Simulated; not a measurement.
# Br4, a composed functional: a self-consistent calculation at fixed positions

Program: an electronic-structure code (development build), plane waves with its own PAW datasets. The cell is a known structure type with other elements put in, then strained and with its atoms displaced. It was generated, and needn't be a real material.

## Input

Lengths are in Å, energies in eV and positions fractional. Keys for the starting density, mixing and convergence are left out.

```yaml
crystal:
  lattice:
    - [3.310127, 2.258641, 0.021245]
    - [3.248651, -2.165625, -0.054263]
    - [0.044509, -0.154008, -8.681569]
  atoms:
    - { symbol: Br, position: [0.140274, 0.863743, 0.877174] }
    - { symbol: Br, position: [0.338034, 0.568865, 0.379714] }
    - { symbol: Br, position: [0.828489, 0.173002, 0.135676] }
    - { symbol: Br, position: [0.662847, 0.386898, 0.597546] }
kpoints:
  mp_grid: { grid: [5, 5, 2], shift: [0.5, 0.0, 0.5] }
magnetization:
  spin_polarized: false
scf:
  occupations: { method: fermi_dirac }
  lower_state_search: "off"
hamiltonian:
  pseudopotentials: { kind: paw }
  xc: { exchange: r2scan, correlation: pbe }
basis:
  ecutwfc: 500
```

## Result

- Free energy: -11168.9214 eV per cell, -2792.2303 eV per atom (its zero depends on the PAW datasets)
- Energy extrapolated to zero smearing: -11168.9202 eV per cell
- Valence electrons: 28
- k-points at the start of the run: 25
- Spin: not polarised

Electrons near each atom are the smooth valence density's integral over a sphere (radii in Å: Br 1.40). The spheres may overlap, only waves up to 11 Å⁻¹ are summed, and the values aren't ionic charges.

| Atom | Electrons |
|---|---|
| Br 1 | 5.87 |
| Br 2 | 6.08 |
| Br 3 | 5.86 |
| Br 4 | 6.09 |

Long-wave Fourier components of the smooth valence density, as its integral over the cell times exp(-iG·r), in electrons:

| h k l | d, Å | Re | Im |
|---|---|---|---|
| 0 0 1 | 8.677 | -0.97 | -1.01 |
| 0 0 2 | 4.339 | 1.35 | 0.31 |
| 1 0 0 | 3.715 | 0.22 | 0.44 |
| 0 1 0 | 3.618 | -1.90 | -1.34 |
| 1 0 -1 | 3.444 | 4.92 | -0.70 |
| 1 0 1 | 3.386 | 5.66 | 0.30 |
| 0 1 1 | 3.381 | 5.02 | 1.62 |
| 0 1 -1 | 3.299 | 8.35 | -0.31 |
| 1 1 0 | 3.278 | 11.9 | 0.65 |
| 1 1 1 | 3.078 | 1.48 | -0.72 |
| 1 1 -1 | 3.056 | -1.54 | -0.25 |
| 0 0 3 | 2.892 | -1.66 | 1.08 |
| 1 0 -2 | 2.855 | -9.11 | -0.15 |
| 0 1 2 | 2.827 | -7.68 | -0.08 |

This state isn't known to be the ground state.
